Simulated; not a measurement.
# Cd2Cu3F8, a composed functional: a self-consistent calculation at fixed positions

Program: an electronic-structure code (development build), plane waves with its own PAW datasets. The cell is a crystal's, with a point defect. It was generated, and needn't be a real material.

## Input

Lengths are in Å, energies in eV and positions fractional. Keys for the starting density, mixing and convergence are left out.

```yaml
crystal:
  lattice:
    - [-0.132321, 5.252839, -0.070201]
    - [5.284449, -0.132321, -0.04906]
    - [2.623577, 2.628247, -5.320538]
  atoms:
    - { symbol: Cd, position: [0.24558, 0.276295, 0.464879] }
    - { symbol: Cd, position: [0.772323, 0.743782, 0.5195] }
    - { symbol: Cu, position: [0.475602, 0.001529, 0.004881] }
    - { symbol: Cu, position: [0.976825, 0.448594, 0.022287] }
    - { symbol: F, position: [0.83305, 0.333458, 0.714041] }
    - { symbol: F, position: [0.287392, 0.443671, 0.747244] }
    - { symbol: F, position: [0.455293, 0.955641, 0.728291] }
    - { symbol: F, position: [0.94451, 0.811397, 0.726921] }
    - { symbol: F, position: [0.699273, 0.544174, 0.266595] }
    - { symbol: F, position: [0.217412, 0.693617, 0.248117] }
    - { symbol: F, position: [0.028847, 0.198966, 0.259347] }
    - { symbol: F, position: [0.547138, 0.043791, 0.271328] }
    - { symbol: Cu, position: [0.727013, 0.266979, 0.530084] }
kpoints:
  mp_grid: { grid: [4, 4, 4], shift: [0.5, 0.5, 0.0] }
magnetization:
  spin_polarized: false
scf:
  occupations: { method: fermi_dirac }
  lower_state_search: "off"
hamiltonian:
  pseudopotentials: { kind: paw }
  xc:
    exchange: { pbe: { weight: 1.0, kappa: 0.701, mu: 0.2058 } }
    correlation: pbesol
total_charge: 1
basis:
  ecutwfc: 420
```

## Result

- Free energy: -42839.6253 eV per cell, -3295.3558 eV per atom (its zero depends on the PAW datasets)
- Energy extrapolated to zero smearing: -42839.4845 eV per cell
- Valence electrons: 152
- k-points at the start of the run: 32
- Spin: not polarised

Electrons near each atom are the smooth valence density's integral over a sphere (radii in Å: Cd 1.40, Cu 1.40, F 0.96). The spheres may overlap, only waves up to 11 Å⁻¹ are summed, and the values aren't ionic charges.

| Atom | Electrons |
|---|---|
| Cd 1 | 18.71 |
| Cd 2 | 18.79 |
| Cu 3 | 19.13 |
| Cu 4 | 19.28 |
| F 5 | 6.89 |
| F 6 | 6.68 |
| F 7 | 6.79 |
| F 8 | 6.70 |
| F 9 | 6.76 |
| F 10 | 6.78 |
| F 11 | 6.84 |
| F 12 | 6.66 |
| Cu 13 | 20.85 |

Long-wave Fourier components of the smooth valence density, as its integral over the cell times exp(-iG·r), in electrons:

| h k l | d, Å | Re | Im |
|---|---|---|---|
| 0 0 1 | 5.259 | -21.8 | -1.50 |
| 0 1 1 | 4.755 | 2.12 | 12.5 |
| 1 0 1 | 4.746 | -8.11 | -18.7 |
| 0 1 0 | 4.682 | -5.08 | -21.8 |
| 1 0 0 | 4.645 | 1.39 | 16.4 |
| 1 -1 0 | 3.819 | -26.7 | -1.66 |
| 1 1 1 | 3.631 | -24.5 | -8.94 |
| 1 -1 1 | 3.099 | -37.0 | 4.06 |
| 1 -1 -1 | 3.082 | -42.1 | 4.67 |
| 1 1 2 | 3.033 | -39.3 | -8.22 |
| 1 0 2 | 2.952 | 14.1 | 9.37 |
| 0 1 2 | 2.947 | 0.92 | -14.4 |
| 1 1 0 | 2.944 | -40.2 | -6.47 |
| 0 1 -1 | 2.895 | 6.91 | 8.29 |

This state isn't known to be the ground state.
